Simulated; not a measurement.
# Mg3Au3Gd3, r2SCAN +U: a self-consistent calculation at fixed positions

Program: an electronic-structure code (development build), plane waves with its own PAW datasets. The cell matches entry 1510159 of the Crystallography Open Database, at 1.014 times its volume per atom.

## Input

Lengths are in Å, energies in eV and positions fractional. Keys for the starting density, mixing and convergence are left out.

```yaml
crystal:
  lattice:
    - [3.799037, 6.580125, 0.0]
    - [-3.799037, 6.580125, 0.0]
    - [0.0, 0.0, 4.14624]
  atoms:
    - { symbol: Mg, position: [0.754, 0.246, 0.5] }
    - { symbol: Mg, position: [0.246, 0.0, 0.5] }
    - { symbol: Mg, position: [0.0, 0.754, 0.5] }
    - { symbol: Au, position: [0.0, 0.0, 0.0] }
    - { symbol: Au, position: [0.3333, 0.3334, 0.5] }
    - { symbol: Au, position: [0.6667, 0.6666, 0.5] }
    - { symbol: Gd, position: [0.4125, 0.5875, 0.0] }
    - { symbol: Gd, position: [0.5875, 0.0, 0.0] }
    - { symbol: Gd, position: [0.0, 0.4125, 0.0] }
kpoints:
  mp_grid: { grid: [3, 3, 4], shift: [0.0, 0.0, 0.0] }
magnetization:
  spin_polarized: false
scf:
  occupations: { method: methfessel_paxton, width: 0.1512 }
hamiltonian:
  pseudopotentials: { kind: paw }
  xc: r2scan
  hubbard:
    projectors: all-electron-ortho-atomic
    sites: [{ species: Au, l: d, u_eff: 3.12 }]
basis:
  ecutwfc: 500
```

## Result

- Free energy: -73289.5028 eV per cell, -8143.2781 eV per atom (its zero depends on the PAW datasets)
- Energy extrapolated to zero smearing: -73289.5334 eV per cell
- Valence electrons: 141
- k-points at the start of the run: 19 (the crystal's symmetry wasn't imposed)
- Spin: not polarised

Electrons near each atom are the smooth valence density's integral over a sphere (radii in Å: Mg 1.40, Au 1.40, Gd 1.40). The spheres may overlap, only waves up to 11 Å⁻¹ are summed, and the values aren't ionic charges.

| Atom | Electrons |
|---|---|
| Mg 1 | 9.01 |
| Mg 2 | 9.01 |
| Mg 3 | 9.01 |
| Au 4 | 18.02 |
| Au 5 | 18.01 |
| Au 6 | 18.01 |
| Gd 7 | 15.84 |
| Gd 8 | 15.84 |
| Gd 9 | 15.84 |

Eigenvalues of the Hubbard occupation matrices (for one spin):

- Au 4 5d: 0.97 0.97 0.98 0.98 0.99
- Au 5 5d: 0.97 0.97 0.97 0.97 0.97
- Au 6 5d: 0.97 0.97 0.97 0.97 0.97

Long-wave Fourier components of the smooth valence density, as its integral over the cell times exp(-iG·r), in electrons:

| h k l | d, Å | Re | Im |
|---|---|---|---|
| 0 1 0 | 6.580 | -1.51 | 0.00 |
| 1 0 0 | 6.580 | -1.49 | 0.00 |
| 1 1 0 | 6.580 | -1.49 | 0.00 |
| 0 0 1 | 4.146 | 0.45 | 0.00 |
| 1 -1 0 | 3.799 | 18.9 | 8.91 |
| 1 2 0 | 3.799 | 18.9 | 8.91 |
| 2 1 0 | 3.799 | 18.9 | -8.91 |
| 0 1 1 | 3.508 | 10.3 | 0.00 |
| 0 1 -1 | 3.508 | 10.3 | 0.00 |
| 1 0 1 | 3.508 | 10.3 | 0.00 |
| 1 0 -1 | 3.508 | 10.3 | 0.00 |
| 1 1 1 | 3.508 | 10.3 | 0.00 |
| 1 1 -1 | 3.508 | 10.3 | 0.00 |
| 0 2 0 | 3.290 | 14.3 | 0.00 |

This state isn't known to be the ground state.
